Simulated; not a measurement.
# CsF3Mn, revPBE0: a self-consistent calculation at fixed positions

Program: an electronic-structure code (development build), plane waves with its own PAW datasets. The cell is a known structure type with other elements put in, at an estimated volume. It was generated, and needn't be a real material.

## Input

Lengths are in Å, energies in eV and positions fractional. Keys for the starting density, mixing and convergence are left out.

```yaml
crystal:
  lattice:
    - [4.217832, 0.0, 0.0]
    - [0.0, 4.217832, 0.0]
    - [0.0, 0.0, 4.217832]
  atoms:
    - { symbol: Cs, position: [0.0, 0.0, 0.0] }
    - { symbol: F, position: [0.5, 0.5, 0.0] }
    - { symbol: F, position: [0.0, 0.5, 0.5] }
    - { symbol: F, position: [0.5, 0.0, 0.5] }
    - { symbol: Mn, position: [0.5, 0.5, 0.5], spin: 4.5 }
kpoints:
  mp_grid: { grid: [3, 3, 3], shift: [0, 0, 0] }
magnetization:
  spin_polarized: true
scf:
  occupations: { method: fermi_dirac }
hamiltonian:
  pseudopotentials: { kind: paw }
  xc: revpbe0
basis:
  ecutwfc: 420
```

## Result

The hybrid ran on the mesh above. Its free energy and density were then corrected to a 4×4×4 mesh, by adding the change that a revPBE run showed between the two meshes.

- Free energy: -12014.3613 eV per cell, -2402.8723 eV per atom (its zero depends on the PAW datasets)
- Valence electrons: 45
- k-points at the start of the run: 4
- Spin: collinear
- Total spin moment of the cell: about 5.0 μB

Electrons near each atom are the smooth valence density's integral over a sphere (radii in Å: Cs 1.40, F 0.96, Mn 1.40). The spheres may overlap, only waves up to 11 Å⁻¹ are summed, and the values aren't ionic charges. The spin moments are the program's own, from other spheres that don't overlap.

| Atom | Electrons | Spin moment, μB |
|---|---|---|
| Cs 1 | 6.76 | 0.00 |
| F 2 | 6.78 | 0.06 |
| F 3 | 6.78 | 0.06 |
| F 4 | 6.78 | 0.06 |
| Mn 5 | 14.14 | 4.28 |

Long-wave Fourier components of the smooth valence density, as its integral over the cell times exp(-iG·r), in electrons:

| h k l | d, Å | Re | Im |
|---|---|---|---|
| 0 0 1 | 4.218 | -13.3 | 0.00 |
| 0 1 0 | 4.218 | -13.3 | 0.00 |
| 1 0 0 | 4.218 | -13.3 | 0.00 |
| 0 1 1 | 2.982 | 7.72 | 0.00 |
| 0 1 -1 | 2.982 | 7.72 | 0.00 |
| 1 0 1 | 2.982 | 7.72 | 0.00 |
| 1 0 -1 | 2.982 | 7.72 | 0.00 |
| 1 1 0 | 2.982 | 7.72 | 0.00 |
| 1 -1 0 | 2.982 | 7.72 | 0.00 |
| 1 1 1 | 2.435 | 7.20 | 0.00 |
| 1 1 -1 | 2.435 | 7.20 | 0.00 |
| 1 -1 1 | 2.435 | 7.20 | 0.00 |
| 1 -1 -1 | 2.435 | 7.20 | 0.00 |
| 0 0 2 | 2.109 | 21.7 | 0.00 |

This state isn't known to be the ground state.
